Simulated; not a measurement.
# Fe6Ge6Mg, r2SCAN: a self-consistent calculation at fixed positions

Program: an electronic-structure code (development build), plane waves with its own PAW datasets. The cell is a crystal's, with a point defect. It was generated, and needn't be a real material.

## Input

Lengths are in Å, energies in eV and positions fractional. Keys for the starting density, mixing and convergence are left out.

```yaml
crystal:
  lattice:
    - [2.497325, 4.401422, 0.016753]
    - [-2.651577, 4.49048, 0.044088]
    - [-0.043401, 0.055772, 8.016573]
  atoms:
    - { symbol: Fe, position: [0.523265, 0.486974, 0.261619] }
    - { symbol: Ge, position: [0.50311, 0.994734, 0.248405] }
    - { symbol: Fe, position: [0.984891, 0.508221, 0.237136] }
    - { symbol: Fe, position: [0.996797, 0.508423, 0.752742] }
    - { symbol: Fe, position: [0.517525, 0.00285, 0.748392] }
    - { symbol: Fe, position: [0.517143, 0.528737, 0.748522] }
    - { symbol: Ge, position: [0.349845, 0.333744, 0.000162] }
    - { symbol: Ge, position: [0.667587, 0.664034, 0.996678] }
    - { symbol: Mg, position: [0.011738, 0.013485, 0.993711] }
    - { symbol: Ge, position: [0.990897, 0.008116, 0.341258] }
    - { symbol: Ge, position: [0.998435, 0.005872, 0.663943] }
    - { symbol: Fe, position: [0.338064, 0.330491, 0.510664] }
    - { symbol: Ge, position: [0.656422, 0.648008, 0.522238] }
kpoints:
  mp_grid: { grid: [4, 4, 3], shift: [0.5, 0.5, 0.5] }
magnetization:
  spin_polarized: false
scf:
  occupations: { method: fermi_dirac, width: 0.0581 }
  lower_state_search: "off"
hamiltonian:
  pseudopotentials: { kind: paw }
  xc: r2scan
basis:
  ecutwfc: 500
```

## Result

- Free energy: -54651.7591 eV per cell, -4203.9815 eV per atom (its zero depends on the PAW datasets)
- Energy extrapolated to zero smearing: -54651.6372 eV per cell
- Valence electrons: 190
- k-points at the start of the run: 24
- Spin: not polarised

Electrons near each atom are the smooth valence density's integral over a sphere (radii in Å: Fe 1.40, Ge 1.40, Mg 1.40). The spheres may overlap, only waves up to 11 Å⁻¹ are summed, and the values aren't ionic charges.

| Atom | Electrons |
|---|---|
| Fe 1 | 16.01 |
| Ge 2 | 13.32 |
| Fe 3 | 15.97 |
| Fe 4 | 16.08 |
| Fe 5 | 16.04 |
| Fe 6 | 16.28 |
| Ge 7 | 13.21 |
| Ge 8 | 13.36 |
| Mg 9 | 8.88 |
| Ge 10 | 13.03 |
| Ge 11 | 13.02 |
| Fe 12 | 15.66 |
| Ge 13 | 13.36 |

Long-wave Fourier components of the smooth valence density, as the integral over the cell of the density times exp(-iG·r), in electrons:

| h k l | d, Å | Re | Im |
|---|---|---|---|
| 0 0 1 | 8.016 | -6.27 | 5.90 |
| 0 1 0 | 4.522 | -23.2 | -1.52 |
| 1 1 0 | 4.444 | -15.3 | -3.38 |
| 1 0 0 | 4.388 | -19.6 | 5.64 |
| 0 0 2 | 4.008 | -32.6 | -3.94 |
| 0 1 1 | 3.966 | -6.12 | 3.75 |
| 0 1 -1 | 3.912 | 1.15 | 1.27 |
| 1 1 1 | 3.909 | -4.79 | -4.68 |
| 1 1 -1 | 3.864 | -7.43 | 1.34 |
| 1 0 -1 | 3.853 | -0.45 | 4.46 |
| 1 0 1 | 3.846 | -0.51 | -1.30 |
| 0 1 2 | 3.023 | 2.80 | -2.66 |
| 1 1 2 | 2.996 | 1.52 | 9.04 |
| 0 1 -2 | 2.976 | 1.00 | -7.83 |

This state isn't known to be the ground state. Spin polarisation was switched off, and a magnetic state may lie much lower.
